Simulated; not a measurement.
# Au4Be4, BLYP: a self-consistent calculation at fixed positions

Program: an electronic-structure code (development build), plane waves with its own PAW datasets. The cell matches entry 1510595 of the Crystallography Open Database, at 0.975 times its volume per atom.

## Input

Lengths are in Å, energies in eV and positions fractional. Keys for the starting density, mixing and convergence are left out.

```yaml
crystal:
  lattice:
    - [4.62850915, 0.0, 0.0]
    - [0.0, 4.62850915, 0.0]
    - [0.0, 0.0, 4.62850915]
  atoms:
    - { symbol: Au, position: [0.15, 0.15, 0.15] }
    - { symbol: Au, position: [0.35, 0.85, 0.65] }
    - { symbol: Au, position: [0.65, 0.35, 0.85] }
    - { symbol: Au, position: [0.85, 0.65, 0.35] }
    - { symbol: Be, position: [0.844, 0.844, 0.844] }
    - { symbol: Be, position: [0.656, 0.156, 0.344] }
    - { symbol: Be, position: [0.344, 0.656, 0.156] }
    - { symbol: Be, position: [0.156, 0.344, 0.656] }
kpoints:
  mp_grid: { grid: [4, 4, 4], shift: [0.0, 0.0, 0.0] }
magnetization:
  spin_polarized: false
scf:
  occupations: { method: tetrahedron }
  lower_state_search: "off"
hamiltonian:
  pseudopotentials: { kind: paw }
  xc: blyp
basis:
  ecutwfc: 420
```

## Result

- Free energy: -53075.9423 eV per cell, -6634.4928 eV per atom (its zero depends on the PAW datasets)
- Valence electrons: 84
- k-points at the start of the run: 11
- Spin: not polarised

Electrons near each atom are the smooth valence density's integral over a sphere (radii in Å: Au 1.40, Be 1.31). The spheres may overlap, only waves up to 11 Å⁻¹ are summed, and the values aren't ionic charges.

| Atom | Electrons |
|---|---|
| Au 1 | 18.16 |
| Au 2 | 18.16 |
| Au 3 | 18.16 |
| Au 4 | 18.16 |
| Be 5 | 2.10 |
| Be 6 | 2.10 |
| Be 7 | 2.10 |
| Be 8 | 2.10 |

Long-wave Fourier components of the smooth valence density, as its integral over the cell times exp(-iG·r), in electrons:

| h k l | d, Å | Re | Im |
|---|---|---|---|
| 0 1 1 | 3.273 | 0.00 | -22.6 |
| 0 1 -1 | 3.273 | 0.00 | -22.6 |
| 1 0 1 | 3.273 | 0.00 | -22.6 |
| 1 0 -1 | 3.273 | 0.00 | 22.6 |
| 1 1 0 | 3.273 | 0.00 | -22.6 |
| 1 -1 0 | 3.273 | 0.00 | -22.6 |
| 1 1 1 | 2.672 | 8.75 | 21.2 |
| 1 1 -1 | 2.672 | 8.75 | -21.2 |
| 1 -1 1 | 2.672 | 8.75 | -21.2 |
| 1 -1 -1 | 2.672 | 8.75 | 21.2 |
| 0 0 2 | 2.314 | -11.1 | 0.00 |
| 0 2 0 | 2.314 | -11.1 | 0.00 |
| 2 0 0 | 2.314 | -11.1 | 0.00 |
| 0 1 2 | 2.070 | 0.00 | -16.4 |

This state isn't known to be the ground state.
